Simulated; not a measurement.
# Y2CrFeO6, LDA: a self-consistent calculation at fixed positions

Program: an electronic-structure code (development build), plane waves with its own PAW datasets. The cell is a known structure type with other elements put in, at an estimated volume. It was generated, and needn't be a real material.

## Input

Lengths are in Å, energies in eV and positions fractional. Keys for the starting density, mixing and convergence are left out.

```yaml
crystal:
  lattice:
    - [0.0, 5.46020476, 0.0]
    - [5.46020476, 0.0, 0.0]
    - [2.73010289, 2.73010289, -3.87389575]
  atoms:
    - { symbol: "Y", position: [0.75, 0.25, 0.5] }
    - { symbol: "Y", position: [0.25, 0.75, 0.5] }
    - { symbol: Cr, position: [0.5, 0.5, 0.0] }
    - { symbol: Fe, position: [0.0, 0.0, 0.0] }
    - { symbol: O, position: [0.235, 0.235, 0.53] }
    - { symbol: O, position: [0.765, 0.765, 0.47] }
    - { symbol: O, position: [0.248, 0.248, 0.0] }
    - { symbol: O, position: [0.248, 0.752, 0.0] }
    - { symbol: O, position: [0.752, 0.752, 0.0] }
    - { symbol: O, position: [0.752, 0.248, 0.0] }
kpoints:
  mp_grid: { grid: [4, 4, 5], shift: [0.5, 0.5, 0.5] }
magnetization:
  spin_polarized: false
scf:
  occupations: { method: cold, width: 0.2958 }
  lower_state_search: "off"
hamiltonian:
  pseudopotentials: { kind: paw }
  xc: lda
basis:
  ecutwfc: 420
```

## Result

- Free energy: -18572.9019 eV per cell, -1857.2902 eV per atom (its zero depends on the PAW datasets)
- Energy extrapolated to zero smearing: -18572.8554 eV per cell
- Valence electrons: 88
- k-points at the start of the run: 26
- Spin: not polarised

Electrons near each atom are the smooth valence density's integral over a sphere (radii in Å: Y 1.40, Cr 1.40, Fe 1.40, O 0.95). The spheres may overlap, only waves up to 11 Å⁻¹ are summed, and the values aren't ionic charges.

| Atom | Electrons |
|---|---|
| Y 1 | 8.57 |
| Y 2 | 8.57 |
| Cr 3 | 14.26 |
| Fe 4 | 17.42 |
| O 5 | 5.66 |
| O 6 | 5.66 |
| O 7 | 5.65 |
| O 8 | 5.65 |
| O 9 | 5.65 |
| O 10 | 5.65 |

Long-wave Fourier components of the smooth valence density, as its integral over the cell times exp(-iG·r), in electrons:

| h k l | d, Å | Re | Im |
|---|---|---|---|
| 0 1 1 | 4.463 | 3.37 | 0.00 |
| 1 0 0 | 4.463 | 3.37 | 0.00 |
| 0 1 0 | 4.463 | 3.37 | 0.00 |
| 1 0 1 | 4.463 | 3.37 | 0.00 |
| 0 0 1 | 3.874 | 20.6 | 0.00 |
| 1 1 1 | 3.861 | 20.4 | 0.00 |
| 1 -1 0 | 3.861 | 20.4 | 0.00 |
| 1 1 0 | 2.735 | 20.5 | 0.00 |
| 1 1 2 | 2.735 | 20.5 | 0.00 |
| 1 -1 -1 | 2.735 | 20.5 | 0.00 |
| 1 -1 1 | 2.735 | 20.5 | 0.00 |
| 0 2 1 | 2.730 | 20.3 | 0.00 |
| 2 0 1 | 2.730 | 20.3 | 0.00 |
| 0 1 2 | 2.335 | 0.10 | 0.00 |

This state isn't known to be the ground state.
